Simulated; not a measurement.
# InPt, r2SCAN: a self-consistent calculation at fixed positions

Program: an electronic-structure code (development build), plane waves with its own PAW datasets. The cell is a known structure type with other elements put in, then strained and with its atoms displaced. It was generated, and needn't be a real material.

## Input

Lengths are in Å, energies in eV and positions fractional. Keys for the starting density, mixing and convergence are left out.

```yaml
crystal:
  lattice:
    - [3.461828, 0.004929, -0.034113]
    - [0.004929, 3.468914, -0.013356]
    - [-0.034113, -0.013356, 3.332816]
  atoms:
    - { symbol: In, position: [0.034104, 0.982666, 0.013083] }
    - { symbol: Pt, position: [0.485131, 0.504646, 0.551699] }
kpoints:
  mp_grid: { grid: [5, 5, 5], shift: [0.5, 0.5, 0.5] }
magnetization:
  spin_polarized: false
scf:
  occupations: { method: fermi_dirac, width: 0.016 }
  lower_state_search: "off"
hamiltonian:
  pseudopotentials: { kind: paw }
  xc: r2scan
basis:
  ecutwfc: 500
```

## Result

- Free energy: -18149.2961 eV per cell, -9074.6481 eV per atom (its zero depends on the PAW datasets)
- Energy extrapolated to zero smearing: -18149.2958 eV per cell
- Valence electrons: 31
- k-points at the start of the run: 63
- Spin: not polarised

Electrons near each atom are the smooth valence density's integral over a sphere (radii in Å: In 1.40, Pt 1.40). The spheres may overlap, only waves up to 11 Å⁻¹ are summed, and the values aren't ionic charges.

| Atom | Electrons |
|---|---|
| In 1 | 11.38 |
| Pt 2 | 16.89 |

Long-wave Fourier components of the smooth valence density, as its integral over the cell times exp(-iG·r), in electrons:

| h k l | d, Å | Re | Im |
|---|---|---|---|
| 0 1 0 | 3.469 | -3.90 | 1.29 |
| 1 0 0 | 3.461 | -3.99 | -2.97 |
| 0 0 1 | 3.332 | -3.14 | 3.16 |
| 1 1 0 | 2.454 | 14.8 | -0.09 |
| 1 -1 0 | 2.447 | 14.4 | -0.88 |
| 1 0 -1 | 2.425 | 13.9 | 2.70 |
| 0 1 -1 | 2.413 | 14.1 | 3.63 |
| 0 1 1 | 2.394 | 13.9 | -2.77 |
| 1 0 1 | 2.377 | 13.8 | -3.65 |
| 1 1 -1 | 1.995 | -1.11 | -2.52 |
| 1 -1 -1 | 1.980 | -1.06 | -3.85 |
| 1 -1 1 | 1.964 | -1.76 | -0.60 |
| 1 1 1 | 1.957 | -1.37 | 0.72 |
| 0 2 0 | 1.734 | 8.55 | 0.54 |

This state isn't known to be the ground state.
